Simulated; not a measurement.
# Cs2O2Ni, PBE with spin-orbit coupling: a self-consistent calculation at fixed positions

Program: an electronic-structure code (development build), plane waves with its own PAW datasets. The cell is a known structure type with other elements put in, at an estimated volume. It was generated, and needn't be a real material.

## Input

Lengths are in Å, energies in eV and positions fractional. Keys for the starting density, mixing and convergence are left out.

```yaml
crystal:
  lattice:
    - [0.0, 4.250133, 0.0]
    - [4.250133, 0.0, 0.0]
    - [2.125066, 2.125066, -6.705742]
  atoms:
    - { symbol: Cs, position: [0.3451, 0.3451, 0.3098] }
    - { symbol: Cs, position: [0.6549, 0.6549, 0.6902] }
    - { symbol: O, position: [0.1273, 0.1273, 0.7454] }
    - { symbol: O, position: [0.8727, 0.8727, 0.2546] }
    - { symbol: Ni, position: [0.0, 0.0, 0.0] }
kpoints:
  mp_grid: { grid: [5, 5, 3], shift: [0.5, 0.5, 0.5] }
magnetization:
  noncollinear: true
  spin_orbit: true
scf:
  occupations: { method: fermi_dirac }
hamiltonian:
  pseudopotentials: { kind: paw_fr }
  xc: pbe
basis:
  ecutwfc: 420
```

## Result

- Free energy: -18325.0122 eV per cell, -3665.0024 eV per atom (its zero depends on the PAW datasets)
- Energy extrapolated to zero smearing: -18324.8958 eV per cell
- Valence electrons: 48
- k-points at the start of the run: 24
- Spin: spinor wavefunctions, with every site's spin moment under 0.01 μB

Electrons near each atom are the smooth valence density's integral over a sphere (radii in Å: Cs 1.40, O 0.95, Ni 1.38). The spheres may overlap, only waves up to 11 Å⁻¹ are summed, and the values aren't ionic charges.

| Atom | Electrons |
|---|---|
| Cs 1 | 6.72 |
| Cs 2 | 6.72 |
| O 3 | 5.61 |
| O 4 | 5.61 |
| Ni 5 | 18.58 |

Long-wave Fourier components of the smooth valence density, as its integral over the cell times exp(-iG·r), in electrons:

| h k l | d, Å | Re | Im |
|---|---|---|---|
| 0 0 1 | 6.706 | 11.4 | 0.00 |
| 0 1 1 | 4.052 | 17.1 | 0.00 |
| 1 0 1 | 4.052 | 17.1 | 0.00 |
| 0 1 0 | 4.052 | 17.1 | 0.00 |
| 1 0 0 | 4.052 | 17.1 | 0.00 |
| 0 0 2 | 3.353 | -0.82 | 0.00 |
| 0 1 2 | 3.080 | 13.1 | 0.00 |
| 0 1 -1 | 3.080 | 13.1 | 0.00 |
| 1 0 2 | 3.080 | 13.1 | 0.00 |
| 1 0 -1 | 3.080 | 13.1 | 0.00 |
| 1 -1 0 | 3.005 | 28.5 | 0.00 |
| 1 1 1 | 3.005 | 28.5 | 0.00 |
| 1 1 0 | 2.743 | 10.7 | 0.00 |
| 1 1 2 | 2.743 | 10.7 | 0.00 |

A later search on this cell and these settings reached a state 94 meV per atom lower, so the state above isn't the ground state.
